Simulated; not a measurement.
# Li4Tl2Mg2, r2SCAN: a self-consistent calculation at fixed positions

Program: an electronic-structure code (development build), plane waves with its own PAW datasets. The cell is strained, with displaced atoms. It was generated, and needn't be a real material.

## Input

Lengths are in Å, energies in eV and positions fractional. Keys for the starting density, mixing and convergence are left out.

```yaml
crystal:
  lattice:
    - [-3.429136, 7.00731, 3.292405]
    - [3.464959, -0.06498, 3.45819]
    - [3.383576, 3.472674, 0.016403]
  atoms:
    - { symbol: Li, position: [0.121255, 0.380049, 0.252727] }
    - { symbol: Li, position: [0.615814, 0.86123, 0.248989] }
    - { symbol: Li, position: [0.390646, 0.152112, 0.724502] }
    - { symbol: Li, position: [0.876004, 0.611395, 0.755137] }
    - { symbol: Tl, position: [0.236079, 0.751251, 0.51624] }
    - { symbol: Tl, position: [0.742868, 0.241695, 0.506826] }
    - { symbol: Mg, position: [0.004044, 0.02838, 0.973967] }
    - { symbol: Mg, position: [0.493409, 0.488994, 0.019581] }
kpoints:
  mp_grid: { grid: [3, 4, 5], shift: [0.0, 0.0, 0.5] }
magnetization:
  spin_polarized: false
scf:
  occupations: { method: fermi_dirac }
  lower_state_search: "off"
hamiltonian:
  pseudopotentials: { kind: paw }
  xc: r2scan
basis:
  ecutwfc: 500
```

## Result

- Free energy: -27592.0882 eV per cell, -3449.0110 eV per atom (its zero depends on the PAW datasets)
- Energy extrapolated to zero smearing: -27592.0408 eV per cell
- Valence electrons: 58
- k-points at the start of the run: 31
- Spin: not polarised

Electrons near each atom are the smooth valence density's integral over a sphere (radii in Å: Li 1.40, Tl 1.40, Mg 1.40). The spheres may overlap, only waves up to 11 Å⁻¹ are summed, and the values aren't ionic charges.

| Atom | Electrons |
|---|---|
| Li 1 | 2.65 |
| Li 2 | 2.63 |
| Li 3 | 2.66 |
| Li 4 | 2.64 |
| Tl 5 | 11.33 |
| Tl 6 | 11.33 |
| Mg 7 | 8.76 |
| Mg 8 | 8.77 |

Long-wave Fourier components of the smooth valence density, as its integral over the cell times exp(-iG·r), in electrons:

| h k l | d, Å | Re | Im |
|---|---|---|---|
| 1 0 0 | 7.867 | 0.27 | -0.47 |
| 1 0 1 | 4.194 | 0.16 | 2.02 |
| 0 1 0 | 4.181 | -0.17 | -2.18 |
| 0 1 1 | 4.132 | -0.76 | 0.49 |
| 1 -1 0 | 4.063 | -2.37 | 0.21 |
| 1 1 1 | 3.963 | -2.44 | -0.71 |
| 0 0 1 | 3.936 | -2.39 | 1.57 |
| 2 0 0 | 3.933 | -1.02 | -2.10 |
| 2 0 1 | 3.503 | 23.1 | 1.37 |
| 1 -1 -1 | 3.414 | 22.5 | 2.68 |
| 1 1 0 | 3.407 | 22.5 | 0.80 |
| 2 -1 0 | 3.223 | -1.32 | 0.68 |
| 2 1 1 | 3.146 | 0.90 | -0.60 |
| 1 0 -1 | 3.092 | -0.32 | -2.30 |

This state isn't known to be the ground state.
